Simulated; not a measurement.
# Os2N2, PBE with spin-orbit coupling: a self-consistent calculation at fixed positions

Program: an electronic-structure code (development build), plane waves with its own PAW datasets. The cell is a known structure type with other elements put in, then strained and with its atoms displaced. It was generated, and needn't be a real material.

## Input

Lengths are in Å, energies in eV and positions fractional. Keys for the starting density, mixing and convergence are left out.

```yaml
crystal:
  lattice:
    - [1.497755, 2.555906, -0.003067]
    - [-1.453069, 2.530106, -0.005329]
    - [0.003675, -0.007874, 4.753216]
  atoms:
    - { symbol: Os, position: [0.350262, 0.309526, 0.006836], spin: 2, spin_axis: [0.00077, -0.00166, 1.0] }
    - { symbol: Os, position: [0.692149, 0.624781, 0.524115], spin: 2, spin_axis: [0.00077, -0.00166, 1.0] }
    - { symbol: "N", position: [0.336896, 0.364324, 0.377793] }
    - { symbol: "N", position: [0.673732, 0.652752, 0.87686] }
kpoints:
  mp_grid: { grid: [7, 7, 4], shift: [0.5, 0.0, 0.0] }
magnetization:
  noncollinear: true
  spin_orbit: true
scf:
  occupations: { method: gaussian, width: 0.0266 }
hamiltonian:
  pseudopotentials: { kind: paw_fr }
  xc: pbe
basis:
  ecutwfc: 420
```

## Result

- Free energy: -23585.8808 eV per cell, -5896.4702 eV per atom (its zero depends on the PAW datasets)
- Energy extrapolated to zero smearing: -23585.8805 eV per cell
- Valence electrons: 42
- k-points at the start of the run: 196
- Spin: spinor wavefunctions, with every site's spin moment under 0.01 μB

Electrons near each atom are the smooth valence density's integral over a sphere (radii in Å: Os 1.40, N 1.02). The spheres may overlap, only waves up to 11 Å⁻¹ are summed, and the values aren't ionic charges.

| Atom | Electrons |
|---|---|
| Os 1 | 16.97 |
| Os 2 | 17.07 |
| N 3 | 5.99 |
| N 4 | 6.21 |

Long-wave Fourier components of the smooth valence density, as its integral over the cell times exp(-iG·r), in electrons:

| h k l | d, Å | Re | Im |
|---|---|---|---|
| 0 0 1 | 4.753 | 0.13 | 1.38 |
| 1 0 0 | 2.572 | -10.1 | 1.06 |
| 1 1 0 | 2.543 | -9.33 | -0.34 |
| 0 1 0 | 2.533 | -11.6 | -1.55 |
| 0 0 2 | 2.377 | 13.7 | 2.78 |
| 1 0 -1 | 2.262 | 2.82 | -7.79 |
| 1 0 1 | 2.262 | -5.67 | -7.96 |
| 1 1 -1 | 2.245 | -5.54 | 8.25 |
| 1 1 1 | 2.239 | 3.23 | 7.16 |
| 0 1 -1 | 2.238 | 5.91 | -6.94 |
| 0 1 1 | 2.232 | -1.45 | -7.79 |
| 1 0 -2 | 1.746 | -4.45 | 1.30 |
| 1 0 2 | 1.745 | -2.87 | -0.63 |
| 1 1 -2 | 1.739 | -2.70 | 0.44 |

This state isn't known to be the ground state.
